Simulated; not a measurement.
# Sr2Al4O8, a composed functional: a self-consistent calculation at fixed positions

Program: an electronic-structure code (development build), plane waves with its own PAW datasets. The cell is a known structure type with other elements put in, at an estimated volume. It was generated, and needn't be a real material.

## Input

Lengths are in Å, energies in eV and positions fractional. Keys for the starting density, mixing and convergence are left out.

```yaml
crystal:
  lattice:
    - [2.554595, 4.424684, 0.0]
    - [-2.554595, 4.424684, 0.0]
    - [0.0, 0.0, 8.603616]
  atoms:
    - { symbol: Sr, position: [0.0, 0.0, 0.25] }
    - { symbol: Sr, position: [0.0, 0.0, 0.75] }
    - { symbol: Al, position: [0.3333, 0.3334, 0.051] }
    - { symbol: Al, position: [0.6666, 0.6667, 0.551] }
    - { symbol: Al, position: [0.3333, 0.3334, 0.449] }
    - { symbol: Al, position: [0.6667, 0.6667, 0.949] }
    - { symbol: O, position: [0.3333, 0.3334, 0.25] }
    - { symbol: O, position: [0.6666, 0.6667, 0.75] }
    - { symbol: O, position: [0.343, 0.657, 0.0] }
    - { symbol: O, position: [0.343, 0.0, 0.5] }
    - { symbol: O, position: [0.0, 0.343, 0.0] }
    - { symbol: O, position: [0.657, 0.343, 0.5] }
    - { symbol: O, position: [0.657, 0.0, 0.0] }
    - { symbol: O, position: [0.0, 0.657, 0.5] }
kpoints:
  mp_grid: { grid: [4, 4, 2], shift: [0.0, 0.0, 0.0] }
magnetization:
  spin_polarized: false
scf:
  occupations: { method: fermi_dirac }
  lower_state_search: "off"
hamiltonian:
  pseudopotentials: { kind: paw }
  xc: { exchange: pbe, correlation: lyp }
basis:
  ecutwfc: 420
```

## Result

- Free energy: -13809.5806 eV per cell, -986.3986 eV per atom (its zero depends on the PAW datasets)
- Energy extrapolated to zero smearing: -13809.5806 eV per cell
- Valence electrons: 80
- k-points at the start of the run: 20
- Spin: not polarised

Electrons near each atom are the smooth valence density's integral over a sphere (radii in Å: Sr 1.40, Al 1.40, O 0.95). The spheres may overlap, only waves up to 11 Å⁻¹ are summed, and the values aren't ionic charges.

| Atom | Electrons |
|---|---|
| Sr 1 | 7.95 |
| Sr 2 | 7.95 |
| Al 3 | 4.90 |
| Al 4 | 4.90 |
| Al 5 | 4.90 |
| Al 6 | 4.90 |
| O 7 | 5.88 |
| O 8 | 5.88 |
| O 9 | 5.86 |
| O 10 | 5.86 |
| O 11 | 5.86 |
| O 12 | 5.86 |
| O 13 | 5.86 |
| O 14 | 5.86 |

Long-wave Fourier components of the smooth valence density, as its integral over the cell times exp(-iG·r), in electrons:

| h k l | d, Å | Re | Im |
|---|---|---|---|
| 0 1 0 | 4.425 | 4.13 | 0.00 |
| 1 0 0 | 4.425 | 4.13 | 0.00 |
| 1 1 0 | 4.425 | 4.13 | 0.00 |
| 0 0 2 | 4.302 | 12.7 | 0.00 |
| 0 1 1 | 3.935 | -10.3 | 0.00 |
| 0 1 -1 | 3.935 | 10.3 | 0.00 |
| 1 0 1 | 3.935 | -10.3 | 0.00 |
| 1 0 -1 | 3.935 | 10.3 | 0.00 |
| 1 1 1 | 3.935 | 10.4 | 0.00 |
| 1 1 -1 | 3.935 | -10.4 | 0.00 |
| 0 1 2 | 3.084 | -6.62 | 0.00 |
| 0 1 -2 | 3.084 | -6.62 | 0.00 |
| 1 0 2 | 3.084 | -6.62 | 0.00 |
| 1 0 -2 | 3.084 | -6.62 | 0.00 |

This state isn't known to be the ground state.
